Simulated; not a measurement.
# Tm2Te2, PBE +U: a self-consistent calculation at fixed positions

Program: an electronic-structure code (development build), plane waves with its own PAW datasets. The cell matches entry 1540816 of the Crystallography Open Database, at 0.982 times its volume per atom.

## Input

Lengths are in Å, energies in eV and positions fractional. Keys for the starting density, mixing and convergence are left out.

```yaml
crystal:
  lattice:
    - [3.1575313, 3.1575313, 6.3150626]
    - [6.3150626, 3.1575313, 3.1575313]
    - [3.1575313, 6.3150626, 3.1575313]
  atoms:
    - { symbol: Tm, position: [0.25, 0.25, 0.25], spin: 2.0 }
    - { symbol: Tm, position: [0.75, 0.75, 0.75], spin: -2.0 }
    - { symbol: Te, position: [0.0, 0.0, 0.0] }
    - { symbol: Te, position: [0.5, 0.5, 0.5] }
kpoints:
  mp_grid: { grid: [5, 5, 5], shift: [0.0, 0.0, 0.0] }
magnetization:
  spin_polarized: true
scf:
  occupations: { method: tetrahedron }
hamiltonian:
  pseudopotentials: { kind: paw }
  xc: pbe
  hubbard:
    projectors: all-electron-ortho-atomic
    sites: [{ species: Tm, l: f, u_eff: 6.23 }]
basis:
  ecutwfc: 420
```

## Result

- Free energy: -39788.4982 eV per cell, -9947.1246 eV per atom (its zero depends on the PAW datasets)
- Valence electrons: 78
- k-points at the start of the run: 19
- Spin: collinear
- Total spin moment of the cell: about 0.0 μB

Electrons near each atom are the smooth valence density's integral over a sphere (radii in Å: Tm 1.40, Te 1.40). The spheres may overlap, only waves up to 11 Å⁻¹ are summed, and the values aren't ionic charges. The spin moments are the program's own, from other spheres that don't overlap.

| Atom | Electrons | Spin moment, μB |
|---|---|---|
| Tm 1 | 20.89 | 1.01 |
| Tm 2 | 20.89 | -1.01 |
| Te 3 | 14.36 | 0.00 |
| Te 4 | 14.36 | 0.00 |

Long-wave Fourier components of the smooth valence density, as its integral over the cell times exp(-iG·r), in electrons:

| h k l | d, Å | Re | Im |
|---|---|---|---|
| 0 1 1 | 3.646 | -13.0 | 0.00 |
| 1 0 1 | 3.646 | -13.0 | 0.00 |
| 1 1 0 | 3.646 | -13.0 | 0.00 |
| 2 2 2 | 3.646 | -13.0 | 0.00 |
| 1 1 2 | 3.158 | 52.4 | 0.00 |
| 1 2 1 | 3.158 | 52.4 | 0.00 |
| 2 1 1 | 3.158 | 52.4 | 0.00 |
| 3 2 3 | 2.233 | 39.7 | 0.00 |
| 3 3 2 | 2.233 | 39.7 | 0.00 |
| 0 1 -1 | 2.233 | 39.7 | 0.00 |
| 1 0 -1 | 2.233 | 39.7 | 0.00 |
| 1 -1 0 | 2.233 | 39.7 | 0.00 |
| 2 3 3 | 2.233 | 39.7 | 0.00 |
| 3 1 2 | 1.904 | -11.4 | 0.00 |

This state isn't known to be the ground state. An open f shell has many self-consistent states, and a run often ends in a higher one.
